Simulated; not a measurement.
# Na2N4P2, PBE: a self-consistent calculation at fixed positions

Program: an electronic-structure code (development build), plane waves with its own PAW datasets. The cell matches entry 1537232 of the Crystallography Open Database, at 0.985 times its volume per atom.

## Input

Lengths are in Å, energies in eV and positions fractional. Keys for the starting density, mixing and convergence are left out.

```yaml
crystal:
  lattice:
    - [-2.473665, 2.473665, 3.470624]
    - [2.473665, -2.473665, 3.470624]
    - [2.473665, 2.473665, -3.470624]
  atoms:
    - { symbol: Na, position: [0.5, 0.5, 0.0] }
    - { symbol: Na, position: [0.25, 0.75, 0.5] }
    - { symbol: "N", position: [0.375, 0.2489, 0.3739] }
    - { symbol: "N", position: [0.7511, 0.125, 0.1261] }
    - { symbol: "N", position: [0.875, 0.0011, 0.6261] }
    - { symbol: "N", position: [0.9989, 0.625, 0.8739] }
    - { symbol: P, position: [0.0, 0.0, 0.0] }
    - { symbol: P, position: [0.75, 0.25, 0.5] }
kpoints:
  mp_grid: { grid: [5, 5, 5], shift: [0.5, 0.5, 0.5] }
magnetization:
  spin_polarized: false
scf:
  occupations: { method: fermi_dirac }
  lower_state_search: "off"
hamiltonian:
  pseudopotentials: { kind: paw }
  xc: pbe
basis:
  ecutwfc: 420
```

## Result

- Free energy: -6025.0120 eV per cell, -753.1265 eV per atom (its zero depends on the PAW datasets)
- Energy extrapolated to zero smearing: -6025.0120 eV per cell
- Valence electrons: 48
- k-points at the start of the run: 18
- Spin: not polarised

Electrons near each atom are the smooth valence density's integral over a sphere (radii in Å: Na 1.40, N 1.02, P 1.39). The spheres may overlap, only waves up to 11 Å⁻¹ are summed, and the values aren't ionic charges.

| Atom | Electrons |
|---|---|
| Na 1 | 8.49 |
| Na 2 | 8.49 |
| N 3 | 5.38 |
| N 4 | 5.38 |
| N 5 | 5.38 |
| N 6 | 5.38 |
| P 7 | 7.83 |
| P 8 | 7.83 |

Long-wave Fourier components of the smooth valence density, as its integral over the cell times exp(-iG·r), in electrons:

| h k l | d, Å | Re | Im |
|---|---|---|---|
| 1 0 -1 | 4.029 | -0.64 | 0.64 |
| 0 1 0 | 4.029 | -0.64 | 0.64 |
| 0 1 -1 | 4.029 | -0.64 | -0.64 |
| 1 0 0 | 4.029 | -0.64 | -0.64 |
| 1 -1 -1 | 2.474 | 8.17 | 0.00 |
| 1 -1 1 | 2.474 | 8.17 | 0.00 |
| 0 2 -1 | 2.464 | 14.0 | -8.32 |
| 1 1 -2 | 2.464 | 14.0 | 8.32 |
| 2 0 -1 | 2.464 | 14.0 | -8.32 |
| 1 1 0 | 2.464 | 14.0 | 8.32 |
| 2 -1 -1 | 2.108 | -4.08 | -10.7 |
| 0 1 1 | 2.108 | -10.7 | -4.08 |
| 0 1 -2 | 2.108 | -4.08 | 10.7 |
| 1 0 1 | 2.108 | -4.08 | 10.7 |

This state isn't known to be the ground state.
